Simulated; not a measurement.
# Cd2Sb2Ca, PBE: a self-consistent calculation at fixed positions

Program: an electronic-structure code (development build), plane waves with its own PAW datasets. The cell is a slab in vacuum. It was generated, and needn't be a real material.

## Input

Lengths are in Å, energies in eV and positions fractional. Keys for the starting density, mixing and convergence are left out.

```yaml
crystal:
  lattice:
    - [4.670111, 0.0, 0.0]
    - [2.627585, -3.87724, 0.0]
    - [0.0, 0.0, 15.205278]
  atoms:
    - { symbol: Cd, position: [0.31691, 0.316806, 0.167656] }
    - { symbol: Cd, position: [0.611092, 0.670494, 0.042693] }
    - { symbol: Sb, position: [0.227262, 0.357117, 0.454446] }
    - { symbol: Sb, position: [0.649951, 0.62542, 0.21717] }
    - { symbol: Ca, position: [0.904512, 0.052756, 0.327551] }
kpoints:
  mp_grid: { grid: [5, 5, 1], shift: [0.0, 0.5, 0.0] }
magnetization:
  spin_polarized: false
scf:
  occupations: { method: fermi_dirac }
  lower_state_search: "off"
hamiltonian:
  pseudopotentials: { kind: paw }
  xc: pbe
basis:
  ecutwfc: 420
```

## Result

- Free energy: -31293.2550 eV per cell, -6258.6510 eV per atom (its zero depends on the PAW datasets)
- Energy extrapolated to zero smearing: -31293.1695 eV per cell
- Valence electrons: 80
- k-points at the start of the run: 13
- Spin: not polarised

Electrons near each atom are the smooth valence density's integral over a sphere (radii in Å: Cd 1.40, Sb 1.40, Ca 1.40). The spheres may overlap, only waves up to 11 Å⁻¹ are summed, and the values aren't ionic charges.

| Atom | Electrons |
|---|---|
| Cd 1 | 18.82 |
| Cd 2 | 18.66 |
| Sb 3 | 12.91 |
| Sb 4 | 13.35 |
| Ca 5 | 8.48 |

Long-wave Fourier components of the smooth valence density, as its integral over the cell times exp(-iG·r), in electrons:

| h k l | d, Å | Re | Im |
|---|---|---|---|
| 0 0 1 | 15.205 | 13.0 | -49.2 |
| 0 0 2 | 7.603 | 0.51 | -16.2 |
| 0 0 3 | 5.068 | -12.5 | -10.4 |
| 1 1 0 | 4.132 | -18.3 | -7.31 |
| 1 1 1 | 3.987 | -4.03 | -8.80 |
| 1 1 -1 | 3.987 | -1.38 | -25.7 |
| 0 1 0 | 3.877 | -21.6 | -3.52 |
| 1 0 0 | 3.866 | -17.4 | -2.29 |
| 0 0 4 | 3.801 | 8.91 | 11.1 |
| 0 1 1 | 3.757 | -13.8 | 27.3 |
| 0 1 -1 | 3.757 | -2.74 | 5.33 |
| 1 0 1 | 3.747 | -20.4 | 21.8 |
| 1 0 -1 | 3.747 | -18.7 | 3.04 |
| 1 1 2 | 3.630 | -13.0 | 5.41 |

This state isn't known to be the ground state.
